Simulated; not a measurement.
# Rh3Ta, PBE: a self-consistent calculation at fixed positions

Program: an electronic-structure code (development build), plane waves with its own PAW datasets. The cell is strained, with displaced atoms. It was generated, and needn't be a real material.

## Input

Lengths are in Å, energies in eV and positions fractional. Keys for the starting density, mixing and convergence are left out.

```yaml
crystal:
  lattice:
    - [3.864229, 0.004452, -0.016564]
    - [0.004452, 3.88341, -0.035333]
    - [-0.016564, -0.035333, 3.925743]
  atoms:
    - { symbol: Rh, position: [0.980555, 0.496288, 0.503464] }
    - { symbol: Rh, position: [0.486314, 0.976652, 0.497966] }
    - { symbol: Rh, position: [0.515568, 0.52474, 0.990648] }
    - { symbol: Ta, position: [0.000833, 0.003545, 0.984904] }
kpoints:
  mp_grid: { grid: [5, 5, 5], shift: [0.0, 0.0, 0.0] }
magnetization:
  spin_polarized: false
scf:
  occupations: { method: fermi_dirac }
  lower_state_search: "off"
hamiltonian:
  pseudopotentials: { kind: paw }
  xc: pbe
basis:
  ecutwfc: 420
```

## Result

- Free energy: -29143.1433 eV per cell, -7285.7858 eV per atom (its zero depends on the PAW datasets)
- Energy extrapolated to zero smearing: -29143.0975 eV per cell
- Valence electrons: 64
- k-points at the start of the run: 63
- Spin: not polarised

Electrons near each atom are the smooth valence density's integral over a sphere (radii in Å: Rh 1.40, Ta 1.40). The spheres may overlap, only waves up to 11 Å⁻¹ are summed, and the values aren't ionic charges.

| Atom | Electrons |
|---|---|
| Rh 1 | 16.49 |
| Rh 2 | 16.50 |
| Rh 3 | 16.52 |
| Ta 4 | 11.26 |

Long-wave Fourier components of the smooth valence density, as its integral over the cell times exp(-iG·r), in electrons:

| h k l | d, Å | Re | Im |
|---|---|---|---|
| 0 0 1 | 3.925 | -4.45 | 1.69 |
| 0 1 0 | 3.883 | -4.37 | 3.36 |
| 1 0 0 | 3.864 | -4.37 | 1.66 |
| 0 1 -1 | 2.786 | -3.81 | 0.56 |
| 1 0 -1 | 2.765 | -3.90 | 0.27 |
| 1 0 1 | 2.742 | -4.07 | 0.92 |
| 1 1 0 | 2.742 | -4.00 | -6.35 |
| 1 -1 0 | 2.736 | -4.00 | 0.28 |
| 0 1 1 | 2.736 | -3.89 | -0.14 |
| 1 1 -1 | 2.268 | 27.4 | 0.09 |
| 1 -1 1 | 2.252 | 27.7 | 1.62 |
| 1 -1 -1 | 2.237 | 27.5 | 0.03 |
| 1 1 1 | 2.228 | 26.9 | 1.62 |
| 0 0 2 | 1.963 | 22.5 | 1.25 |

This state isn't known to be the ground state.
